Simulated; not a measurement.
# Zr8O15, PBE: a self-consistent calculation at fixed positions

Program: an electronic-structure code (development build), plane waves with its own PAW datasets. The cell is a crystal's, with a point defect. It was generated, and needn't be a real material.

## Input

Lengths are in Å, energies in eV and positions fractional. Keys for the starting density, mixing and convergence are left out.

```yaml
crystal:
  lattice:
    - [0.0, 5.16403634, 5.16403634]
    - [5.16403634, 0.0, 5.16403634]
    - [5.16403634, 5.16403634, 0.0]
  atoms:
    - { symbol: Zr, position: [0.003880246, 0.003880246, 0.003880246], spin: 0.25 }
    - { symbol: Zr, position: [0.003880246, 0.003880246, 0.488359261], spin: 0.25 }
    - { symbol: Zr, position: [0.003880246, 0.488359261, 0.003880246], spin: 0.25 }
    - { symbol: Zr, position: [0.0, 0.5, 0.5] }
    - { symbol: Zr, position: [0.488359261, 0.003880246, 0.003880246], spin: 0.25 }
    - { symbol: Zr, position: [0.5, 0.0, 0.5] }
    - { symbol: Zr, position: [0.5, 0.5, 0.0] }
    - { symbol: Zr, position: [0.5, 0.5, 0.5] }
    - { symbol: O, position: [0.125, 0.125, 0.125] }
    - { symbol: O, position: [0.125, 0.125, 0.625] }
    - { symbol: O, position: [0.125, 0.625, 0.125] }
    - { symbol: O, position: [0.125, 0.625, 0.625] }
    - { symbol: O, position: [0.625, 0.125, 0.125] }
    - { symbol: O, position: [0.625, 0.125, 0.625] }
    - { symbol: O, position: [0.625, 0.625, 0.125] }
    - { symbol: O, position: [0.625, 0.625, 0.625] }
    - { symbol: O, position: [0.375, 0.375, 0.375] }
    - { symbol: O, position: [0.375, 0.375, 0.875] }
    - { symbol: O, position: [0.375, 0.875, 0.375] }
    - { symbol: O, position: [0.375, 0.875, 0.875] }
    - { symbol: O, position: [0.875, 0.375, 0.375] }
    - { symbol: O, position: [0.875, 0.375, 0.875] }
    - { symbol: O, position: [0.875, 0.875, 0.375] }
kpoints:
  mp_grid: { grid: [3, 3, 3], shift: [0.0, 0.0, 0.0] }
magnetization:
  spin_polarized: true
scf:
  occupations: { method: fermi_dirac, width: 0.0297 }
hamiltonian:
  pseudopotentials: { kind: paw }
  xc: pbe
basis:
  ecutwfc: 420
total_charge: 1
```

## Result

- Free energy: -42033.2958 eV per cell, -1827.5346 eV per atom (its zero depends on the PAW datasets)
- Energy extrapolated to zero smearing: -42033.2958 eV per cell
- Valence electrons: 185
- k-points at the start of the run: 4
- Spin: collinear
- Total spin moment of the cell: about -1.0 μB

Electrons near each atom are the smooth valence density's integral over a sphere (radii in Å: Zr 1.40, O 0.95). The spheres may overlap, only waves up to 11 Å⁻¹ are summed, and the values aren't ionic charges. The spin moments are the program's own, from other spheres that don't overlap.

| Atom | Electrons | Spin moment, μB |
|---|---|---|
| Zr 1 | 9.99 | -0.04 |
| Zr 2 | 9.99 | -0.04 |
| Zr 3 | 9.99 | -0.04 |
| Zr 4 | 10.00 | 0.00 |
| Zr 5 | 9.99 | -0.04 |
| Zr 6 | 10.00 | 0.00 |
| Zr 7 | 10.00 | 0.00 |
| Zr 8 | 10.00 | 0.00 |
| O 9 | 5.79 | -0.04 |
| O 10 | 5.73 | -0.02 |
| O 11 | 5.73 | -0.02 |
| O 12 | 5.73 | -0.02 |
| O 13 | 5.73 | -0.02 |
| O 14 | 5.73 | -0.02 |
| O 15 | 5.73 | -0.02 |
| O 16 | 5.75 | 0.00 |
| O 17 | 5.75 | -0.01 |
| O 18 | 5.76 | 0.00 |
| O 19 | 5.76 | 0.00 |
| O 20 | 5.76 | 0.00 |
| O 21 | 5.76 | 0.00 |
| O 22 | 5.76 | 0.00 |
| O 23 | 5.76 | 0.00 |

Long-wave Fourier components of the smooth valence density, as its integral over the cell times exp(-iG·r), in electrons:

| h k l | d, Å | Re | Im |
|---|---|---|---|
| 0 0 1 | 5.963 | -4.01 | -5.35 |
| 0 1 0 | 5.963 | -4.01 | -5.35 |
| 1 0 0 | 5.963 | -4.01 | -5.35 |
| 1 1 1 | 5.963 | 4.01 | -5.35 |
| 0 1 1 | 5.164 | 0.00 | -7.24 |
| 1 0 1 | 5.164 | 0.00 | -7.24 |
| 1 1 0 | 5.164 | 0.00 | -7.24 |
| 0 1 -1 | 3.651 | -4.97 | 0.00 |
| 1 0 -1 | 3.651 | -4.97 | 0.00 |
| 1 1 2 | 3.651 | 4.97 | 0.00 |
| 1 2 1 | 3.651 | 4.97 | 0.00 |
| 1 -1 0 | 3.651 | -4.97 | 0.00 |
| 2 1 1 | 3.651 | 4.97 | 0.00 |
| 0 1 2 | 3.114 | 3.23 | -3.56 |

This state isn't known to be the ground state.
